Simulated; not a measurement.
# NCu3, a composed functional: a self-consistent calculation at fixed positions

Program: an electronic-structure code (development build), plane waves with its own PAW datasets. The cell matches entry 1536894 of the Crystallography Open Database, at 1.012 times its volume per atom.

## Input

Lengths are in Å, energies in eV and positions fractional. Keys for the starting density, mixing and convergence are left out.

```yaml
crystal:
  lattice:
    - [3.82857988, 0.0, 0.0]
    - [0.0, 3.82857988, 0.0]
    - [0.0, 0.0, 3.82857988]
  atoms:
    - { symbol: "N", position: [0.0, 0.0, 0.0] }
    - { symbol: Cu, position: [0.5, 0.0, 0.0], spin: 1.0 }
    - { symbol: Cu, position: [0.0, 0.5, 0.0], spin: 1.0 }
    - { symbol: Cu, position: [0.0, 0.0, 0.5], spin: 1.0 }
kpoints:
  mp_grid: { grid: [3, 3, 3], shift: [0, 0, 0] }
magnetization:
  spin_polarized: true
scf:
  occupations: { method: methfessel_paxton, width: 0.1538 }
hamiltonian:
  pseudopotentials: { kind: paw }
  xc:
    exchange: pbe
    correlation: pbe
    exx: { coeff: 0.209, omega: 0.15 }
basis:
  ecutwfc: 420
```

## Result

The hybrid ran on the mesh above. Its free energy and density were then corrected to a 5×5×5 mesh, by adding the change that a PBE run showed between the two meshes.

- Free energy: -20256.0306 eV per cell, -5064.0077 eV per atom (its zero depends on the PAW datasets)
- Valence electrons: 62
- k-points at the start of the run: 4
- Spin: collinear, with every site's spin moment under 0.01 μB

Electrons near each atom are the smooth valence density's integral over a sphere (radii in Å: N 1.02, Cu 1.40). The spheres may overlap, only waves up to 11 Å⁻¹ are summed, and the values aren't ionic charges.

| Atom | Electrons |
|---|---|
| N 1 | 5.09 |
| Cu 2 | 19.03 |
| Cu 3 | 19.03 |
| Cu 4 | 19.03 |

Long-wave Fourier components of the smooth valence density, as its integral over the cell times exp(-iG·r), in electrons:

| h k l | d, Å | Re | Im |
|---|---|---|---|
| 0 0 1 | 3.829 | 19.9 | 0.00 |
| 0 1 0 | 3.829 | 19.9 | 0.00 |
| 1 0 0 | 3.829 | 19.9 | 0.00 |
| 0 1 1 | 2.707 | -10.8 | 0.00 |
| 0 1 -1 | 2.707 | -10.8 | 0.00 |
| 1 0 1 | 2.707 | -10.8 | 0.00 |
| 1 0 -1 | 2.707 | -10.8 | 0.00 |
| 1 1 0 | 2.707 | -10.8 | 0.00 |
| 1 -1 0 | 2.707 | -10.8 | 0.00 |
| 1 1 1 | 2.210 | -34.5 | 0.00 |
| 1 1 -1 | 2.210 | -34.5 | 0.00 |
| 1 -1 1 | 2.210 | -34.5 | 0.00 |
| 1 -1 -1 | 2.210 | -34.5 | 0.00 |
| 0 0 2 | 1.914 | 35.0 | 0.00 |

This state isn't known to be the ground state.
